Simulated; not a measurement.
# Si2SmAg2, PBE: a self-consistent calculation at fixed positions

Program: an electronic-structure code (development build), plane waves with its own PAW datasets. The cell is strained, with displaced atoms. It was generated, and needn't be a real material.

## Input

Lengths are in Å, energies in eV and positions fractional. Keys for the starting density, mixing and convergence are left out.

```yaml
crystal:
  lattice:
    - [0.108943, 4.030299, -0.086736]
    - [4.12723, 0.108943, -0.017726]
    - [2.140812, 2.180824, -5.524452]
  atoms:
    - { symbol: Si, position: [0.354845, 0.397443, 0.259795] }
    - { symbol: Si, position: [0.610699, 0.608813, 0.747515] }
    - { symbol: Sm, position: [0.009833, 0.924976, 0.975438], spin: 5.0 }
    - { symbol: Ag, position: [0.728853, 0.242066, 0.512216] }
    - { symbol: Ag, position: [0.212799, 0.78252, 0.501818] }
kpoints:
  mp_grid: { grid: [5, 5, 4], shift: [0.0, 0.0, 0.0] }
magnetization:
  spin_polarized: true
scf:
  occupations: { method: fermi_dirac, width: 0.027 }
hamiltonian:
  pseudopotentials: { kind: paw }
  xc: pbe
basis:
  ecutwfc: 420
```

## Result

- Free energy: -24697.3812 eV per cell, -4939.4762 eV per atom (its zero depends on the PAW datasets)
- Energy extrapolated to zero smearing: -24697.3700 eV per cell
- Valence electrons: 62
- k-points at the start of the run: 51
- Spin: collinear
- Total spin moment of the cell: about 5.6 μB

Electrons near each atom are the smooth valence density's integral over a sphere (radii in Å: Si 1.40, Sm 1.40, Ag 1.40). The spheres may overlap, only waves up to 11 Å⁻¹ are summed, and the values aren't ionic charges. The spin moments are the program's own, from other spheres that don't overlap.

| Atom | Electrons | Spin moment, μB |
|---|---|---|
| Si 1 | 3.57 | -0.02 |
| Si 2 | 3.68 | -0.02 |
| Sm 3 | 13.79 | 5.46 |
| Ag 4 | 18.52 | -0.01 |
| Ag 5 | 18.53 | -0.01 |

Long-wave Fourier components of the smooth valence density, as the integral over the cell of the density times exp(-iG·r), in electrons:

| h k l | d, Å | Re | Im |
|---|---|---|---|
| 0 0 1 | 5.468 | -20.6 | 3.47 |
| 0 1 1 | 3.866 | 3.72 | 6.77 |
| 0 1 0 | 3.849 | 10.3 | 4.68 |
| 1 0 1 | 3.828 | 5.64 | 0.41 |
| 1 0 0 | 3.726 | 9.42 | -0.66 |
| 1 1 1 | 2.959 | -15.6 | 3.18 |
| 1 -1 0 | 2.806 | -14.1 | -9.97 |
| 1 0 2 | 2.759 | 11.7 | 2.28 |
| 0 1 2 | 2.740 | 8.40 | 5.26 |
| 0 0 2 | 2.734 | 29.1 | 0.43 |
| 0 1 -1 | 2.722 | 4.77 | 2.60 |
| 1 0 -1 | 2.647 | 8.03 | -1.60 |
| 1 1 2 | 2.642 | 28.2 | 5.41 |
| 1 1 0 | 2.565 | 28.8 | 5.24 |

This state isn't known to be the ground state. An open f shell has many self-consistent states, and a run often ends in a higher one.
